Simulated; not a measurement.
# K4HgGe2, PBE: a self-consistent calculation at fixed positions

Program: an electronic-structure code (development build), plane waves with its own PAW datasets. The cell is a known structure type with other elements put in, at an estimated volume. It was generated, and needn't be a real material.

## Input

Lengths are in Å, energies in eV and positions fractional. Keys for the starting density, mixing and convergence are left out.

```yaml
crystal:
  lattice:
    - [2.865567, 4.963307, 0.0]
    - [-2.865567, 4.963307, 0.0]
    - [0.0, -3.308868, 9.087682]
  atoms:
    - { symbol: K, position: [0.3891, 0.3891, 0.1673] }
    - { symbol: K, position: [0.6109, 0.6109, 0.8327] }
    - { symbol: Hg, position: [0.0, 0.0, 0.0] }
    - { symbol: Ge, position: [0.0883, 0.0883, 0.2649] }
    - { symbol: Ge, position: [0.9117, 0.9117, 0.7351] }
    - { symbol: K, position: [0.208, 0.208, 0.624] }
    - { symbol: K, position: [0.792, 0.792, 0.376] }
kpoints:
  mp_grid: { grid: [4, 4, 2], shift: [0.0, 0.0, 0.0] }
magnetization:
  spin_polarized: false
scf:
  occupations: { method: fermi_dirac }
  lower_state_search: "off"
hamiltonian:
  pseudopotentials: { kind: paw }
  xc: pbe
basis:
  ecutwfc: 420
```

## Result

- Free energy: -28554.6424 eV per cell, -4079.2346 eV per atom (its zero depends on the PAW datasets)
- Energy extrapolated to zero smearing: -28554.5747 eV per cell
- Valence electrons: 84
- k-points at the start of the run: 14
- Spin: not polarised

Electrons near each atom are the smooth valence density's integral over a sphere (radii in Å: K 1.40, Hg 1.40, Ge 1.40). The spheres may overlap, only waves up to 11 Å⁻¹ are summed, and the values aren't ionic charges.

| Atom | Electrons |
|---|---|
| K 1 | 7.83 |
| K 2 | 7.83 |
| Hg 3 | 18.76 |
| Ge 4 | 12.88 |
| Ge 5 | 12.88 |
| K 6 | 7.87 |
| K 7 | 7.87 |

Long-wave Fourier components of the smooth valence density, as its integral over the cell times exp(-iG·r), in electrons:

| h k l | d, Å | Re | Im |
|---|---|---|---|
| 0 0 1 | 9.088 | 12.8 | 0.00 |
| 0 1 0 | 4.883 | 30.2 | 0.00 |
| 1 0 0 | 4.883 | 30.2 | 0.00 |
| 1 1 -1 | 4.883 | 30.1 | 0.00 |
| 0 1 -1 | 4.664 | 17.5 | 0.00 |
| 1 0 -1 | 4.664 | 17.5 | 0.00 |
| 1 1 0 | 4.664 | 17.5 | 0.00 |
| 0 0 2 | 4.544 | -13.7 | 0.00 |
| 0 1 1 | 4.012 | -3.99 | 0.00 |
| 1 0 1 | 4.012 | -3.99 | 0.00 |
| 1 1 -2 | 4.012 | -3.98 | 0.00 |
| 0 1 -2 | 3.670 | 16.8 | 0.00 |
| 1 0 -2 | 3.670 | 16.8 | 0.00 |
| 1 1 1 | 3.670 | 16.8 | 0.00 |

This state isn't known to be the ground state.
